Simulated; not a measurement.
# PtSnHf, PBE: a self-consistent calculation at fixed positions

Program: an electronic-structure code (development build), plane waves with its own PAW datasets. The cell is strained, with displaced atoms. It was generated, and needn't be a real material.

## Input

Lengths are in Å, energies in eV and positions fractional. Keys for the starting density, mixing and convergence are left out.

```yaml
crystal:
  lattice:
    - [-0.076112, 3.258008, 3.28964]
    - [3.195523, -0.019524, 3.233052]
    - [3.232075, 3.237973, -0.056076]
  atoms:
    - { symbol: Pt, position: [0.481882, 0.421212, 0.551816] }
    - { symbol: Sn, position: [0.960367, 0.054162, 0.01876] }
    - { symbol: Hf, position: [0.245082, 0.265392, 0.243735] }
kpoints:
  mp_grid: { grid: [5, 5, 5], shift: [0.0, 0.0, 0.5] }
magnetization:
  spin_polarized: false
scf:
  occupations: { method: fermi_dirac }
  lower_state_search: "off"
hamiltonian:
  pseudopotentials: { kind: paw }
  xc: pbe
basis:
  ecutwfc: 420
```

## Result

- Free energy: -34268.9855 eV per cell, -11422.9952 eV per atom (its zero depends on the PAW datasets)
- Energy extrapolated to zero smearing: -34268.9546 eV per cell
- Valence electrons: 58
- k-points at the start of the run: 63
- Spin: not polarised

Electrons near each atom are the smooth valence density's integral over a sphere (radii in Å: Pt 1.40, Sn 1.40, Hf 1.40). The spheres may overlap, only waves up to 11 Å⁻¹ are summed, and the values aren't ionic charges.

| Atom | Electrons |
|---|---|
| Pt 1 | 16.99 |
| Sn 2 | 12.44 |
| Hf 3 | 24.11 |

Long-wave Fourier components of the smooth valence density, as the integral over the cell of the density times exp(-iG·r), in electrons:

| h k l | d, Å | Re | Im |
|---|---|---|---|
| 1 0 0 | 3.830 | -2.93 | -18.9 |
| 0 0 1 | 3.799 | -1.87 | -16.7 |
| 0 1 0 | 3.743 | -4.17 | -28.8 |
| 1 1 1 | 3.713 | -2.45 | 13.9 |
| 1 1 0 | 3.288 | 0.01 | 7.20 |
| 1 0 1 | 3.258 | 1.80 | -2.62 |
| 0 1 1 | 3.250 | 1.05 | -0.84 |
| 1 0 -1 | 2.352 | 27.7 | 5.66 |
| 1 -1 0 | 2.315 | 26.7 | 2.32 |
| 0 1 -1 | 2.314 | 25.6 | 2.54 |
| 2 1 1 | 2.314 | 27.7 | 3.41 |
| 1 1 2 | 2.287 | 27.6 | -2.13 |
| 1 2 1 | 2.273 | 24.6 | 0.56 |
| 2 1 0 | 2.000 | 0.87 | 8.68 |

This state isn't known to be the ground state.
